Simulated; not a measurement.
# Cd4As3P, a composed functional: a self-consistent calculation at fixed positions

Program: an electronic-structure code (development build), plane waves with its own PAW datasets. The cell is a known structure type with other elements put in, at an estimated volume. It was generated, and needn't be a real material.

## Input

Lengths are in Å, energies in eV and positions fractional. Keys for the starting density, mixing and convergence are left out.

```yaml
crystal:
  lattice:
    - [2.171329, 3.760847, 0.0]
    - [-2.171329, 3.760847, 0.0]
    - [0.0, -2.507231, 11.625357]
  atoms:
    - { symbol: Cd, position: [0.08918, 0.08918, 0.26754] }
    - { symbol: Cd, position: [0.91082, 0.91082, 0.73246] }
    - { symbol: Cd, position: [0.30141, 0.30141, 0.90423] }
    - { symbol: Cd, position: [0.69859, 0.69859, 0.09577] }
    - { symbol: As, position: [0.22775, 0.22775, 0.68325] }
    - { symbol: As, position: [0.77225, 0.77225, 0.31675] }
    - { symbol: As, position: [0.0, 0.0, 0.0] }
    - { symbol: P, position: [0.5, 0.5, 0.5] }
kpoints:
  mp_grid: { grid: [5, 5, 2], shift: [0.0, 0.0, 0.0] }
magnetization:
  spin_polarized: false
scf:
  occupations: { method: fermi_dirac }
  lower_state_search: "off"
hamiltonian:
  pseudopotentials: { kind: paw }
  xc: { exchange: { b88: 0.33, rpbe: 0.67 }, correlation: lyp }
basis:
  ecutwfc: 420
```

## Result

- Free energy: -48398.8832 eV per cell, -6049.8604 eV per atom (its zero depends on the PAW datasets)
- Energy extrapolated to zero smearing: -48398.8143 eV per cell
- Valence electrons: 130
- k-points at the start of the run: 18
- Spin: not polarised

Electrons near each atom are the smooth valence density's integral over a sphere (radii in Å: Cd 1.40, As 1.40, P 1.39). The spheres may overlap, only waves up to 11 Å⁻¹ are summed, and the values aren't ionic charges.

| Atom | Electrons |
|---|---|
| Cd 1 | 18.88 |
| Cd 2 | 18.88 |
| Cd 3 | 18.84 |
| Cd 4 | 18.84 |
| As 5 | 14.12 |
| As 6 | 14.12 |
| As 7 | 14.17 |
| P 8 | 3.83 |

Long-wave Fourier components of the smooth valence density, as its integral over the cell times exp(-iG·r), in electrons:

| h k l | d, Å | Re | Im |
|---|---|---|---|
| 0 0 1 | 11.625 | 25.6 | 0.00 |
| 0 0 2 | 5.813 | -22.5 | 0.00 |
| 0 0 3 | 3.875 | 33.9 | 0.00 |
| 0 1 0 | 3.739 | 28.3 | 0.00 |
| 1 1 -1 | 3.739 | 28.3 | 0.00 |
| 1 0 0 | 3.739 | 28.3 | 0.00 |
| 0 1 -1 | 3.676 | -18.9 | 0.00 |
| 1 1 0 | 3.676 | -18.9 | 0.00 |
| 1 0 -1 | 3.676 | -18.9 | 0.00 |
| 0 1 1 | 3.453 | 21.7 | 0.00 |
| 1 1 -2 | 3.453 | 21.7 | 0.00 |
| 1 0 1 | 3.453 | 21.7 | 0.00 |
| 0 1 -2 | 3.310 | -33.1 | 0.00 |
| 1 1 1 | 3.310 | -33.1 | 0.00 |

This state isn't known to be the ground state.
